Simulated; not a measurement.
# Cd2O2Cl2H2, r2SCAN: a self-consistent calculation at fixed positions

Program: an electronic-structure code (development build), plane waves with its own PAW datasets. The cell matches entry 1520991 of the Crystallography Open Database, at 0.984 times its volume per atom.

## Input

Lengths are in Å, energies in eV and positions fractional. Keys for the starting density, mixing and convergence are left out.

```yaml
crystal:
  lattice:
    - [3.64553014, 0.0, 0.0]
    - [-1.82276507, 3.15712181, 0.0]
    - [0.0, 0.0, 10.17670707]
  atoms:
    - { symbol: Cd, position: [0.3333, 0.6667, 0.00791] }
    - { symbol: Cd, position: [0.6666, 0.3333, 0.50791] }
    - { symbol: O, position: [0.0, 0.0, 0.0892] }
    - { symbol: O, position: [0.0, 0.0, 0.5892] }
    - { symbol: Cl, position: [0.3333, 0.6667, 0.3433] }
    - { symbol: Cl, position: [0.6666, 0.3333, 0.8433] }
    - { symbol: H, position: [0.0, 0.0, 0.18] }
    - { symbol: H, position: [0.0, 0.0, 0.68] }
kpoints:
  mp_grid: { grid: [6, 6, 2], shift: [0.0, 0.0, 0.0] }
magnetization:
  spin_polarized: false
scf:
  occupations: { method: fermi_dirac }
  lower_state_search: "off"
hamiltonian:
  pseudopotentials: { kind: paw }
  xc: r2scan
basis:
  ecutwfc: 500
```

## Result

- Free energy: -19877.4214 eV per cell, -2484.6777 eV per atom (its zero depends on the PAW datasets)
- Energy extrapolated to zero smearing: -19877.4214 eV per cell
- Valence electrons: 68
- k-points at the start of the run: 26
- Spin: not polarised

Electrons near each atom are the smooth valence density's integral over a sphere (radii in Å: Cd 1.40, O 0.95, Cl 1.28, H 0.66). The spheres may overlap, only waves up to 11 Å⁻¹ are summed, and the values aren't ionic charges.

| Atom | Electrons |
|---|---|
| Cd 1 | 18.63 |
| Cd 2 | 18.63 |
| O 3 | 5.90 |
| O 4 | 5.90 |
| Cl 5 | 6.26 |
| Cl 6 | 6.26 |
| H 7 | 1.17 |
| H 8 | 1.17 |

Long-wave Fourier components of the smooth valence density, as its integral over the cell times exp(-iG·r), in electrons:

| h k l | d, Å | Re | Im |
|---|---|---|---|
| 0 0 2 | 5.088 | 33.4 | -4.19 |
| 0 1 0 | 3.157 | -7.26 | 0.00 |
| 1 0 0 | 3.157 | -7.27 | -0.01 |
| 1 -1 0 | 3.157 | -7.27 | -0.01 |
| 0 1 1 | 3.015 | 6.27 | 19.9 |
| 0 1 -1 | 3.015 | -6.27 | 19.9 |
| 1 0 1 | 3.015 | -6.26 | -19.9 |
| 1 0 -1 | 3.015 | 6.27 | -19.9 |
| 1 -1 1 | 3.015 | 6.26 | 19.9 |
| 1 -1 -1 | 3.015 | -6.27 | 19.9 |
| 0 1 2 | 2.683 | -8.17 | -9.78 |
| 0 1 -2 | 2.683 | -8.17 | 9.78 |
| 1 0 2 | 2.683 | -8.17 | -9.78 |
| 1 0 -2 | 2.683 | -8.17 | 9.78 |

This state isn't known to be the ground state.
